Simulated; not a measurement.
# Ag4Gd2, PBE: a self-consistent calculation at fixed positions

Program: an electronic-structure code (development build), plane waves with its own PAW datasets. The cell matches entry 1509804 of the Crystallography Open Database, at 0.986 times its volume per atom.

## Input

Lengths are in Å, energies in eV and positions fractional. Keys for the starting density, mixing and convergence are left out.

```yaml
crystal:
  lattice:
    - [0.0, 0.0, 9.30823598]
    - [3.7254841, 0.0, 0.0]
    - [0.0, 3.7254841, 0.0]
  atoms:
    - { symbol: Ag, position: [0.327, 0.0, 0.0] }
    - { symbol: Ag, position: [0.827, 0.5, 0.5] }
    - { symbol: Ag, position: [0.173, 0.5, 0.5] }
    - { symbol: Ag, position: [0.673, 0.0, 0.0] }
    - { symbol: Gd, position: [0.0, 0.0, 0.0], spin: 7.0 }
    - { symbol: Gd, position: [0.5, 0.5, 0.5], spin: 7.0 }
kpoints:
  mp_grid: { grid: [2, 5, 5], shift: [0.0, 0.5, 0.5] }
magnetization:
  spin_polarized: true
scf:
  occupations: { method: fermi_dirac, width: 0.042 }
hamiltonian:
  pseudopotentials: { kind: paw }
  xc: pbe
basis:
  ecutwfc: 420
```

## Result

- Free energy: -49028.3304 eV per cell, -8171.3884 eV per atom (its zero depends on the PAW datasets)
- Energy extrapolated to zero smearing: -49028.3183 eV per cell
- Valence electrons: 112
- k-points at the start of the run: 12
- Spin: collinear
- Total spin moment of the cell: about 14.4 μB

Electrons near each atom are the smooth valence density's integral over a sphere (radii in Å: Ag 1.40, Gd 1.40). The spheres may overlap, only waves up to 11 Å⁻¹ are summed, and the values aren't ionic charges. The spin moments are the program's own, from other spheres that don't overlap.

| Atom | Electrons | Spin moment, μB |
|---|---|---|
| Ag 1 | 18.11 | 0.01 |
| Ag 2 | 18.11 | 0.01 |
| Ag 3 | 18.11 | 0.01 |
| Ag 4 | 18.11 | 0.01 |
| Gd 5 | 15.72 | 7.00 |
| Gd 6 | 15.72 | 7.00 |

Long-wave Fourier components of the smooth valence density, as its integral over the cell times exp(-iG·r), in electrons:

| h k l | d, Å | Re | Im |
|---|---|---|---|
| 2 0 0 | 4.654 | -8.34 | 0.00 |
| 1 0 1 | 3.459 | -2.64 | 0.00 |
| 1 0 -1 | 3.459 | -2.64 | 0.00 |
| 1 1 0 | 3.459 | -2.64 | 0.00 |
| 1 -1 0 | 3.459 | -2.64 | 0.00 |
| 0 1 1 | 2.634 | 63.7 | 0.00 |
| 0 1 -1 | 2.634 | 63.7 | 0.00 |
| 3 0 1 | 2.384 | 57.3 | 0.00 |
| 3 0 -1 | 2.384 | 57.3 | 0.00 |
| 3 1 0 | 2.384 | 57.3 | 0.00 |
| 3 -1 0 | 2.384 | 57.3 | 0.00 |
| 4 0 0 | 2.327 | 1.67 | 0.00 |
| 2 1 1 | 2.293 | -6.40 | 0.00 |
| 2 1 -1 | 2.293 | -6.40 | 0.00 |

This state isn't known to be the ground state.
